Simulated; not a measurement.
# Fe2SnTi, PBE0: a self-consistent calculation at fixed positions

Program: an electronic-structure code (development build), plane waves with its own PAW datasets. The cell is strained, with displaced atoms. It was generated, and needn't be a real material.

## Input

Lengths are in Å, energies in eV and positions fractional. Keys for the starting density, mixing and convergence are left out.

```yaml
crystal:
  lattice:
    - [0.043743, 3.084654, 3.036684]
    - [3.048061, 0.047808, 3.032619]
    - [3.100488, 3.133016, -0.004619]
  atoms:
    - { symbol: Fe, position: [0.241782, 0.215205, 0.293176], spin: 4.0 }
    - { symbol: Fe, position: [0.754392, 0.753399, 0.753097], spin: 4.0 }
    - { symbol: Sn, position: [0.991913, 0.016482, 0.041653] }
    - { symbol: Ti, position: [0.512245, 0.493513, 0.473975], spin: 1.0 }
kpoints:
  mp_grid: { grid: [5, 5, 5], shift: [0, 0, 0] }
magnetization:
  spin_polarized: true
scf:
  occupations: { method: methfessel_paxton, width: 0.1972 }
hamiltonian:
  pseudopotentials: { kind: paw }
  xc: pbe0
basis:
  ecutwfc: 420
```

## Result

- Free energy: -17485.3886 eV per cell, -4371.3471 eV per atom (its zero depends on the PAW datasets)
- Energy extrapolated to zero smearing: -17485.3890 eV per cell
- Valence electrons: 58
- k-points at the start of the run: 63
- Spin: collinear
- Total spin moment of the cell: about 4.0 μB

Electrons near each atom are the smooth valence density's integral over a sphere (radii in Å: Fe 1.40, Sn 1.40, Ti 1.40). The spheres may overlap, only waves up to 11 Å⁻¹ are summed, and the values aren't ionic charges. The spin moments are the program's own, from other spheres that don't overlap.

| Atom | Electrons | Spin moment, μB |
|---|---|---|
| Fe 1 | 15.85 | 2.76 |
| Fe 2 | 15.82 | 2.81 |
| Sn 3 | 12.72 | -0.01 |
| Ti 4 | 11.17 | -1.00 |

Long-wave Fourier components of the smooth valence density, as the integral over the cell of the density times exp(-iG·r), in electrons:

| h k l | d, Å | Re | Im |
|---|---|---|---|
| 0 0 1 | 3.571 | -2.27 | -3.37 |
| 1 1 1 | 3.564 | -0.17 | -3.95 |
| 1 0 0 | 3.497 | 2.06 | 1.12 |
| 0 1 0 | 3.491 | 4.00 | -1.00 |
| 1 0 1 | 3.084 | -7.34 | 2.01 |
| 0 1 1 | 3.051 | -8.12 | -0.35 |
| 1 1 0 | 3.037 | -7.00 | -3.25 |
| 1 1 2 | 2.204 | 28.1 | -4.95 |
| 0 1 -1 | 2.164 | 27.8 | 4.50 |
| 2 1 1 | 2.164 | 28.8 | -1.64 |
| 1 0 -1 | 2.156 | 28.1 | 3.31 |
| 1 2 1 | 2.149 | 28.0 | -0.32 |
| 1 -1 0 | 2.136 | 28.4 | -1.27 |
| 1 0 2 | 1.872 | 3.18 | -4.11 |

This state isn't known to be the ground state.
